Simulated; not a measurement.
# Mn12La, r2SCAN: a self-consistent calculation at fixed positions

Program: an electronic-structure code (development build), plane waves with its own PAW datasets. The cell is a known structure type with other elements put in, then strained and with its atoms displaced. It was generated, and needn't be a real material.

## Input

Lengths are in Å, energies in eV and positions fractional. Keys for the starting density, mixing and convergence are left out.

```yaml
crystal:
  lattice:
    - [-0.016433, -0.074193, 4.901202]
    - [4.740145, -4.014336, 2.502597]
    - [4.662492, 3.92025, -2.532183]
  atoms:
    - { symbol: Mn, position: [0.007133, 0.36017, 0.362635] }
    - { symbol: Mn, position: [0.358896, 0.63893, 0.364109] }
    - { symbol: Mn, position: [0.013306, 0.64355, 0.6487] }
    - { symbol: Mn, position: [0.635976, 0.361491, 0.627615] }
    - { symbol: Mn, position: [0.498817, 0.988791, 0.49437] }
    - { symbol: Mn, position: [0.505902, 0.493518, 0.005625] }
    - { symbol: Mn, position: [0.986504, 0.00838, 0.491809] }
    - { symbol: Mn, position: [0.985355, 0.507381, 0.990037] }
    - { symbol: Mn, position: [0.502211, 0.780439, 0.783662] }
    - { symbol: Mn, position: [0.270496, 0.224874, 0.77465] }
    - { symbol: Mn, position: [0.488915, 0.224635, 0.214374] }
    - { symbol: Mn, position: [0.728155, 0.780379, 0.219718] }
    - { symbol: La, position: [0.999359, 0.993058, 0.997048] }
kpoints:
  mp_grid: { grid: [5, 3, 3], shift: [0.5, 0.0, 0.5] }
magnetization:
  spin_polarized: false
scf:
  occupations: { method: fermi_dirac, width: 0.0958 }
  lower_state_search: "off"
hamiltonian:
  pseudopotentials: { kind: paw }
  xc: r2scan
basis:
  ecutwfc: 500
```

## Result

- Free energy: -53101.7793 eV per cell, -4084.7523 eV per atom (its zero depends on the PAW datasets)
- Energy extrapolated to zero smearing: -53101.4214 eV per cell
- Valence electrons: 191
- k-points at the start of the run: 23
- Spin: not polarised

Electrons near each atom are the smooth valence density's integral over a sphere (radii in Å: Mn 1.40, La 1.40). The spheres may overlap, only waves up to 11 Å⁻¹ are summed, and the values aren't ionic charges.

| Atom | Electrons |
|---|---|
| Mn 1 | 14.62 |
| Mn 2 | 14.69 |
| Mn 3 | 14.65 |
| Mn 4 | 14.67 |
| Mn 5 | 14.90 |
| Mn 6 | 14.94 |
| Mn 7 | 14.95 |
| Mn 8 | 15.01 |
| Mn 9 | 14.93 |
| Mn 10 | 14.63 |
| Mn 11 | 14.93 |
| Mn 12 | 14.64 |
| La 13 | 8.38 |

Long-wave Fourier components of the smooth valence density, as its integral over the cell times exp(-iG·r), in electrons:

| h k l | d, Å | Re | Im |
|---|---|---|---|
| 0 1 0 | 6.095 | -16.8 | 0.76 |
| 0 0 1 | 5.964 | -16.4 | -0.41 |
| 0 1 1 | 4.700 | -22.0 | -0.02 |
| 1 0 -1 | 4.357 | -13.7 | -0.02 |
| 1 1 0 | 4.332 | -14.0 | 0.99 |
| 1 1 -1 | 4.219 | -15.5 | 0.85 |
| 1 0 0 | 4.098 | -12.8 | 0.03 |
| 0 1 -1 | 3.928 | -19.5 | 2.27 |
| 1 2 0 | 3.149 | 1.01 | -1.61 |
| 1 0 -2 | 3.131 | 0.02 | 0.59 |
| 1 -1 -1 | 3.116 | 4.18 | -2.55 |
| 1 1 1 | 3.063 | 1.31 | -0.60 |
| 0 2 0 | 3.047 | -1.54 | 2.01 |
| 0 0 2 | 2.982 | 0.57 | 1.84 |

This state isn't known to be the ground state.
